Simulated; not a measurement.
# Cl4Te2O6, PBE: a self-consistent calculation at fixed positions

Program: an electronic-structure code (development build), plane waves with its own PAW datasets. The cell is a known structure type with other elements put in, then strained and with its atoms displaced. It was generated, and needn't be a real material.

## Input

Lengths are in Å, energies in eV and positions fractional. Keys for the starting density, mixing and convergence are left out.

```yaml
crystal:
  lattice:
    - [5.941757, 0.000815, 0.002475]
    - [0.001446, 10.546249, -0.000361]
    - [0.001558, -0.000128, 3.737729]
  atoms:
    - { symbol: Cl, position: [0.190924, 0.553717, 0.004805] }
    - { symbol: Cl, position: [0.806937, 0.447195, 0.999056] }
    - { symbol: Cl, position: [0.807289, 0.054353, 0.99712] }
    - { symbol: Cl, position: [0.191159, 0.948014, 0.992592] }
    - { symbol: Te, position: [0.443238, 0.249318, 0.501603] }
    - { symbol: Te, position: [0.555344, 0.750568, 0.495699] }
    - { symbol: O, position: [0.504206, 0.131113, 0.875618] }
    - { symbol: O, position: [0.495621, 0.870167, 0.873629] }
    - { symbol: O, position: [0.493341, 0.629026, 0.87499] }
    - { symbol: O, position: [0.503852, 0.367752, 0.880549] }
    - { symbol: O, position: [0.73196, 0.249275, 0.439797] }
    - { symbol: O, position: [0.270323, 0.747405, 0.438064] }
kpoints:
  mp_grid: { grid: [3, 2, 5], shift: [0.0, 0.0, 0.5] }
magnetization:
  spin_polarized: false
scf:
  occupations: { method: gaussian, width: 0.2342 }
  lower_state_search: "off"
hamiltonian:
  pseudopotentials: { kind: paw }
  xc: pbe
basis:
  ecutwfc: 420
```

## Result

- Free energy: -21664.2635 eV per cell, -1805.3553 eV per atom (its zero depends on the PAW datasets)
- Energy extrapolated to zero smearing: -21664.0465 eV per cell
- Valence electrons: 96
- k-points at the start of the run: 16
- Spin: not polarised

Electrons near each atom are the smooth valence density's integral over a sphere (radii in Å: Cl 1.28, Te 1.40, O 0.95). The spheres may overlap, only waves up to 11 Å⁻¹ are summed, and the values aren't ionic charges.

| Atom | Electrons |
|---|---|
| Cl 1 | 5.98 |
| Cl 2 | 5.98 |
| Cl 3 | 5.98 |
| Cl 4 | 5.98 |
| Te 5 | 14.97 |
| Te 6 | 14.98 |
| O 7 | 5.60 |
| O 8 | 5.58 |
| O 9 | 5.57 |
| O 10 | 5.58 |
| O 11 | 5.72 |
| O 12 | 5.75 |

Long-wave Fourier components of the smooth valence density, as its integral over the cell times exp(-iG·r), in electrons:

| h k l | d, Å | Re | Im |
|---|---|---|---|
| 0 1 0 | 10.546 | 0.06 | -0.17 |
| 1 0 0 | 5.942 | -40.3 | -0.16 |
| 0 2 0 | 5.273 | -20.8 | -0.42 |
| 1 1 0 | 5.177 | 9.35 | 0.14 |
| 1 -1 0 | 5.176 | -9.52 | 0.11 |
| 1 2 0 | 3.945 | 28.4 | 0.06 |
| 1 -2 0 | 3.943 | 28.9 | 0.08 |
| 0 0 1 | 3.738 | 0.51 | 10.1 |
| 0 1 -1 | 3.523 | -0.51 | -0.67 |
| 0 1 1 | 3.523 | 0.29 | 0.26 |
| 0 3 0 | 3.515 | -0.05 | 0.25 |
| 1 0 1 | 3.165 | 11.3 | -12.0 |
| 1 0 -1 | 3.163 | 11.1 | 12.1 |
| 0 2 -1 | 3.050 | 37.0 | -2.81 |

This state isn't known to be the ground state.
